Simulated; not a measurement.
# Lu2Zn4, PBE: a self-consistent calculation at fixed positions

Program: an electronic-structure code (development build), plane waves with its own PAW datasets. The cell is a known structure type with other elements put in, then strained and with its atoms displaced. It was generated, and needn't be a real material.

## Input

Lengths are in Å, energies in eV and positions fractional. Keys for the starting density, mixing and convergence are left out.

```yaml
crystal:
  lattice:
    - [-0.087229, 3.986649, 4.074342]
    - [3.98841, -0.020483, 4.007596]
    - [4.061059, 3.992553, -0.093133]
  atoms:
    - { symbol: Lu, position: [0.980063, 0.95207, 0.982587] }
    - { symbol: Lu, position: [0.245902, 0.291039, 0.235762] }
    - { symbol: Zn, position: [0.560568, 0.596452, 0.618238] }
    - { symbol: Zn, position: [0.103747, 0.593287, 0.669335] }
    - { symbol: Zn, position: [0.702033, 0.631029, 0.115233] }
    - { symbol: Zn, position: [0.658126, 0.079755, 0.564631] }
kpoints:
  mp_grid: { grid: [4, 4, 4], shift: [0.0, 0.5, 0.5] }
magnetization:
  spin_polarized: false
scf:
  occupations: { method: cold, width: 0.0702 }
  lower_state_search: "off"
hamiltonian:
  pseudopotentials: { kind: paw }
  xc: pbe
basis:
  ecutwfc: 420
```

## Result

- Free energy: -42741.1009 eV per cell, -7123.5168 eV per atom (its zero depends on the PAW datasets)
- Energy extrapolated to zero smearing: -42741.0992 eV per cell
- Valence electrons: 98
- k-points at the start of the run: 32
- Spin: not polarised

Electrons near each atom are the smooth valence density's integral over a sphere (radii in Å: Lu 1.40, Zn 1.40). The spheres may overlap, only waves up to 11 Å⁻¹ are summed, and the values aren't ionic charges.

| Atom | Electrons |
|---|---|
| Lu 1 | 22.82 |
| Lu 2 | 22.76 |
| Zn 3 | 11.19 |
| Zn 4 | 11.26 |
| Zn 5 | 11.31 |
| Zn 6 | 11.08 |

Long-wave Fourier components of the smooth valence density, as its integral over the cell times exp(-iG·r), in electrons:

| h k l | d, Å | Re | Im |
|---|---|---|---|
| 0 0 1 | 4.742 | 8.44 | -5.40 |
| 1 0 0 | 4.733 | 11.3 | -2.32 |
| 0 1 0 | 4.633 | -0.32 | 0.12 |
| 1 1 1 | 4.601 | 2.70 | 20.8 |
| 1 1 0 | 4.085 | -4.70 | 15.2 |
| 0 1 1 | 4.066 | -6.23 | 9.49 |
| 1 0 1 | 4.000 | 10.9 | 2.47 |
| 1 0 -1 | 2.940 | 33.7 | -1.46 |
| 0 1 -1 | 2.868 | 31.0 | 4.05 |
| 1 -1 0 | 2.857 | 32.2 | 4.46 |
| 2 1 1 | 2.849 | 29.9 | -4.88 |
| 1 1 2 | 2.846 | 29.2 | 11.5 |
| 1 2 1 | 2.827 | 29.5 | -7.52 |
| 1 1 -1 | 2.488 | 14.7 | -23.2 |

This state isn't known to be the ground state.
